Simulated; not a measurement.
# Ag3Ca3As3, PBE: a self-consistent calculation at fixed positions

Program: an electronic-structure code (development build), plane waves with its own PAW datasets. The cell is disordered. It was generated, and needn't be a real material.

## Input

Lengths are in Å, energies in eV and positions fractional. Keys for the starting density, mixing and convergence are left out.

```yaml
crystal:
  lattice:
    - [5.977615, 0.387472, 0.056878]
    - [0.332018, 5.983619, 0.901605]
    - [-0.262981, 0.908489, 5.676615]
  atoms:
    - { symbol: Ag, position: [0.09178, 0.789803, 0.038452] }
    - { symbol: Ag, position: [0.895747, 0.196042, 0.34213] }
    - { symbol: Ag, position: [0.22084, 0.216776, 0.011435] }
    - { symbol: Ca, position: [0.616956, 0.855827, 0.22117] }
    - { symbol: Ca, position: [0.383895, 0.081543, 0.595412] }
    - { symbol: Ca, position: [0.223262, 0.616098, 0.566722] }
    - { symbol: As, position: [0.81078, 0.820244, 0.679282] }
    - { symbol: As, position: [0.437821, 0.465087, 0.201336] }
    - { symbol: As, position: [0.794107, 0.189672, 0.852713] }
kpoints:
  mp_grid: { grid: [3, 3, 4], shift: [0.0, 0.5, 0.5] }
magnetization:
  spin_polarized: false
scf:
  occupations: { method: fermi_dirac }
  lower_state_search: "off"
hamiltonian:
  pseudopotentials: { kind: paw }
  xc: pbe
basis:
  ecutwfc: 420
```

## Result

- Free energy: -42791.9294 eV per cell, -4754.6588 eV per atom (its zero depends on the PAW datasets)
- Energy extrapolated to zero smearing: -42791.8602 eV per cell
- Valence electrons: 132
- k-points at the start of the run: 18
- Spin: not polarised

Electrons near each atom are the smooth valence density's integral over a sphere (radii in Å: Ag 1.40, Ca 1.40, As 1.40). The spheres may overlap, only waves up to 11 Å⁻¹ are summed, and the values aren't ionic charges.

| Atom | Electrons |
|---|---|
| Ag 1 | 18.18 |
| Ag 2 | 18.05 |
| Ag 3 | 18.20 |
| Ca 4 | 8.65 |
| Ca 5 | 8.65 |
| Ca 6 | 8.57 |
| As 7 | 14.18 |
| As 8 | 14.16 |
| As 9 | 13.94 |

Long-wave Fourier components of the smooth valence density, as the integral over the cell of the density times exp(-iG·r), in electrons:

| h k l | d, Å | Re | Im |
|---|---|---|---|
| 1 0 0 | 5.934 | 16.0 | -3.47 |
| 0 1 0 | 5.729 | 16.9 | -11.4 |
| 0 0 1 | 5.478 | 17.3 | -9.47 |
| 0 1 1 | 4.750 | -6.12 | 5.97 |
| 1 1 0 | 4.429 | 13.6 | 16.8 |
| 1 0 -1 | 4.163 | 16.4 | -22.8 |
| 1 0 1 | 3.900 | -1.51 | -9.40 |
| 1 -1 0 | 3.871 | 12.4 | 13.9 |
| 1 1 1 | 3.811 | -5.21 | -11.5 |
| 1 -1 -1 | 3.614 | -0.40 | -6.40 |
| 0 1 -1 | 3.465 | 8.19 | -14.9 |
| 1 1 -1 | 3.166 | 12.5 | 16.3 |
| 2 0 0 | 2.967 | -16.0 | 13.5 |
| 0 2 1 | 2.933 | -11.4 | 3.13 |

This state isn't known to be the ground state.
